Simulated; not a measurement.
# Cr2F11Gd2Cs, PBE: a self-consistent calculation at fixed positions

Program: an electronic-structure code (development build), plane waves with its own PAW datasets. The cell is disordered. It was generated, and needn't be a real material.

## Input

Lengths are in Å, energies in eV and positions fractional. Keys for the starting density, mixing and convergence are left out.

```yaml
crystal:
  lattice:
    - [5.498535, 1.633868, 0.236256]
    - [-4.121981, 4.297689, -0.224118]
    - [-1.143217, -0.741696, 8.58791]
  atoms:
    - { symbol: Cr, position: [0.400821, 0.068939, 0.624904] }
    - { symbol: Cr, position: [0.560353, 0.413008, 0.917543] }
    - { symbol: F, position: [0.806651, 0.197626, 0.923912] }
    - { symbol: F, position: [0.120206, 0.242561, 0.566577] }
    - { symbol: F, position: [0.804779, 0.744601, 0.774457] }
    - { symbol: F, position: [0.496353, 0.77085, 0.982438] }
    - { symbol: F, position: [0.183578, 0.352877, 0.761989] }
    - { symbol: F, position: [0.840085, 0.240371, 0.723926] }
    - { symbol: F, position: [0.236222, 0.415679, 0.051229] }
    - { symbol: F, position: [0.02798, 0.677765, 0.526109] }
    - { symbol: F, position: [0.039084, 0.933788, 0.417472] }
    - { symbol: F, position: [0.367758, 0.704089, 0.784445] }
    - { symbol: F, position: [0.045639, 0.526357, 0.845223] }
    - { symbol: Gd, position: [0.110358, 0.896196, 0.048532] }
    - { symbol: Gd, position: [0.541824, 0.648761, 0.488073] }
    - { symbol: Cs, position: [0.825922, 0.27253, 0.26807] }
kpoints:
  mp_grid: { grid: [4, 4, 2], shift: [0.0, 0.5, 0.0] }
magnetization:
  spin_polarized: false
scf:
  occupations: { method: fermi_dirac }
  lower_state_search: "off"
hamiltonian:
  pseudopotentials: { kind: paw }
  xc: pbe
basis:
  ecutwfc: 420
```

## Result

- Free energy: -39946.5575 eV per cell, -2496.6598 eV per atom (its zero depends on the PAW datasets)
- Energy extrapolated to zero smearing: -39945.3486 eV per cell
- Valence electrons: 150
- k-points at the start of the run: 16
- Spin: not polarised

Electrons near each atom are the smooth valence density's integral over a sphere (radii in Å: Cr 1.40, F 0.96, Gd 1.40, Cs 1.40). The spheres may overlap, only waves up to 11 Å⁻¹ are summed, and the values aren't ionic charges.

| Atom | Electrons |
|---|---|
| Cr 1 | 12.62 |
| Cr 2 | 12.70 |
| F 3 | 6.60 |
| F 4 | 6.62 |
| F 5 | 6.62 |
| F 6 | 6.62 |
| F 7 | 6.62 |
| F 8 | 6.60 |
| F 9 | 6.62 |
| F 10 | 6.65 |
| F 11 | 6.66 |
| F 12 | 6.60 |
| F 13 | 6.61 |
| Gd 14 | 15.65 |
| Gd 15 | 15.65 |
| Cs 16 | 6.70 |

Long-wave Fourier components of the smooth valence density, as its integral over the cell times exp(-iG·r), in electrons:

| h k l | d, Å | Re | Im |
|---|---|---|---|
| 0 0 1 | 8.624 | 6.73 | 37.0 |
| 0 1 0 | 5.284 | -8.46 | 4.44 |
| 1 0 0 | 5.060 | 3.29 | -11.1 |
| 1 -1 0 | 4.982 | 6.96 | 2.21 |
| 0 1 -1 | 4.643 | -12.8 | 5.43 |
| 1 0 -1 | 4.629 | 1.08 | 6.77 |
| 1 -1 -1 | 4.438 | -0.60 | 5.05 |
| 0 1 1 | 4.379 | -0.30 | -15.0 |
| 0 0 2 | 4.312 | 27.3 | 4.43 |
| 1 -1 1 | 4.200 | -13.2 | -7.43 |
| 1 0 1 | 4.140 | 3.98 | -7.77 |
| 1 0 -2 | 3.510 | 11.7 | -8.14 |
| 0 1 -2 | 3.454 | 7.48 | 36.9 |
| 1 -1 -2 | 3.368 | 26.5 | -12.5 |

This state isn't known to be the ground state.
